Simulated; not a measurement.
# O6Yb2CuTeS, PBE: a self-consistent calculation at fixed positions

Program: an electronic-structure code (development build), plane waves with its own PAW datasets. The cell is a crystal's, with a point defect. It was generated, and needn't be a real material.

## Input

Lengths are in Å, energies in eV and positions fractional. Keys for the starting density, mixing and convergence are left out.

```yaml
crystal:
  lattice:
    - [-0.118443, 5.413263, -0.091171]
    - [5.476679, -0.118443, 0.037625]
    - [2.64979, 2.718476, -4.255816]
  atoms:
    - { symbol: O, position: [0.210963, 0.308113, 0.987949] }
    - { symbol: O, position: [0.294465, 0.792837, 0.998607] }
    - { symbol: O, position: [0.790838, 0.692745, 0.00718] }
    - { symbol: O, position: [0.706611, 0.206343, 0.992656] }
    - { symbol: O, position: [0.284758, 0.269585, 0.448737] }
    - { symbol: O, position: [0.709318, 0.722447, 0.560034] }
    - { symbol: Yb, position: [0.754317, 0.255884, 0.49485] }
    - { symbol: Yb, position: [0.241685, 0.747232, 0.506991] }
    - { symbol: Cu, position: [0.997789, 0.987348, 0.011132] }
    - { symbol: Te, position: [0.512901, 0.503325, 0.991494] }
    - { symbol: S, position: [0.060369, 0.661636, 0.992962] }
kpoints:
  mp_grid: { grid: [4, 4, 4], shift: [0.5, 0.0, 0.5] }
magnetization:
  spin_polarized: false
scf:
  occupations: { method: fermi_dirac }
  lower_state_search: "off"
hamiltonian:
  pseudopotentials: { kind: paw }
  xc: pbe
basis:
  ecutwfc: 420
```

## Result

- Free energy: -45490.2329 eV per cell, -4135.4757 eV per atom (its zero depends on the PAW datasets)
- Energy extrapolated to zero smearing: -45490.1500 eV per cell
- Valence electrons: 125
- k-points at the start of the run: 32
- Spin: not polarised

Electrons near each atom are the smooth valence density's integral over a sphere (radii in Å: O 0.95, Yb 1.40, Cu 1.40, Te 1.40, S 1.32). The spheres may overlap, only waves up to 11 Å⁻¹ are summed, and the values aren't ionic charges.

| Atom | Electrons |
|---|---|
| O 1 | 5.79 |
| O 2 | 6.15 |
| O 3 | 6.26 |
| O 4 | 5.72 |
| O 5 | 5.71 |
| O 6 | 5.79 |
| Yb 7 | 22.24 |
| Yb 8 | 22.29 |
| Cu 9 | 19.72 |
| Te 10 | 15.67 |
| S 11 | 9.43 |

Long-wave Fourier components of the smooth valence density, as its integral over the cell times exp(-iG·r), in electrons:

| h k l | d, Å | Re | Im |
|---|---|---|---|
| 1 0 1 | 4.625 | 7.49 | -2.04 |
| 0 1 0 | 4.621 | -1.30 | 4.94 |
| 0 1 1 | 4.567 | -0.47 | 3.13 |
| 1 0 0 | 4.488 | 7.36 | -0.45 |
| 0 0 1 | 4.227 | 4.10 | 0.60 |
| 1 -1 0 | 3.932 | -5.25 | -4.78 |
| 1 1 1 | 3.766 | -2.61 | 3.91 |
| 1 -1 1 | 2.928 | 43.3 | -2.83 |
| 1 -1 -1 | 2.832 | 43.6 | -1.33 |
| 1 1 2 | 2.832 | 44.4 | 1.71 |
| 1 1 0 | 2.792 | 44.6 | 2.56 |
| 0 2 1 | 2.736 | 47.6 | -1.71 |
| 2 0 1 | 2.704 | 49.4 | -2.67 |
| 1 0 2 | 2.534 | 9.87 | -2.50 |

This state isn't known to be the ground state.
